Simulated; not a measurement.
# Lu4Al8, r2SCAN: a self-consistent calculation at fixed positions

Program: an electronic-structure code (development build), plane waves with its own PAW datasets. The cell is a known structure type with other elements put in, at an estimated volume. It was generated, and needn't be a real material.

## Input

Lengths are in Å, energies in eV and positions fractional. Keys for the starting density, mixing and convergence are left out.

```yaml
crystal:
  lattice:
    - [10.445716, 0.0, 0.0]
    - [0.0, 5.763871, 0.0]
    - [0.0, 0.0, 3.057765]
  atoms:
    - { symbol: Lu, position: [0.11, 0.395, 0.25] }
    - { symbol: Lu, position: [0.89, 0.605, 0.75] }
    - { symbol: Lu, position: [0.61, 0.105, 0.75] }
    - { symbol: Lu, position: [0.39, 0.895, 0.25] }
    - { symbol: Al, position: [0.0655, 0.8295, 0.25] }
    - { symbol: Al, position: [0.9345, 0.1705, 0.75] }
    - { symbol: Al, position: [0.5655, 0.6705, 0.75] }
    - { symbol: Al, position: [0.4345, 0.3295, 0.25] }
    - { symbol: Al, position: [0.715, 0.352, 0.25] }
    - { symbol: Al, position: [0.285, 0.648, 0.75] }
    - { symbol: Al, position: [0.215, 0.148, 0.75] }
    - { symbol: Al, position: [0.785, 0.852, 0.25] }
kpoints:
  mp_grid: { grid: [2, 3, 6], shift: [0.0, 0.0, 0.5] }
magnetization:
  spin_polarized: false
scf:
  occupations: { method: fermi_dirac }
  lower_state_search: "off"
hamiltonian:
  pseudopotentials: { kind: paw }
  xc: r2scan
basis:
  ecutwfc: 500
```

## Result

- Free energy: -63289.3441 eV per cell, -5274.1120 eV per atom (its zero depends on the PAW datasets)
- Energy extrapolated to zero smearing: -63289.2180 eV per cell
- Valence electrons: 124
- k-points at the start of the run: 12
- Spin: not polarised

Electrons near each atom are the smooth valence density's integral over a sphere (radii in Å: Lu 1.40, Al 1.40). The spheres may overlap, only waves up to 11 Å⁻¹ are summed, and the values aren't ionic charges.

| Atom | Electrons |
|---|---|
| Lu 1 | 23.71 |
| Lu 2 | 23.71 |
| Lu 3 | 23.71 |
| Lu 4 | 23.71 |
| Al 5 | 2.37 |
| Al 6 | 2.37 |
| Al 7 | 2.37 |
| Al 8 | 2.37 |
| Al 9 | 2.68 |
| Al 10 | 2.68 |
| Al 11 | 2.68 |
| Al 12 | 2.68 |

Long-wave Fourier components of the smooth valence density, as its integral over the cell times exp(-iG·r), in electrons:

| h k l | d, Å | Re | Im |
|---|---|---|---|
| 2 0 0 | 5.223 | 14.6 | 0.00 |
| 1 1 0 | 5.047 | -48.6 | 0.00 |
| 1 -1 0 | 5.047 | -48.6 | 0.00 |
| 2 1 0 | 3.870 | -46.2 | 0.00 |
| 2 -1 0 | 3.870 | 46.2 | 0.00 |
| 3 1 0 | 2.980 | 25.8 | 0.00 |
| 3 -1 0 | 2.980 | 25.8 | 0.00 |
| 1 0 1 | 2.935 | -42.1 | 0.00 |
| 1 0 -1 | 2.935 | 42.1 | 0.00 |
| 0 2 0 | 2.882 | 14.9 | 0.00 |
| 1 2 0 | 2.778 | 39.8 | 0.00 |
| 1 -2 0 | 2.778 | -39.8 | 0.00 |
| 1 1 1 | 2.615 | -28.7 | 0.00 |
| 1 1 -1 | 2.615 | 28.7 | 0.00 |

This state isn't known to be the ground state.
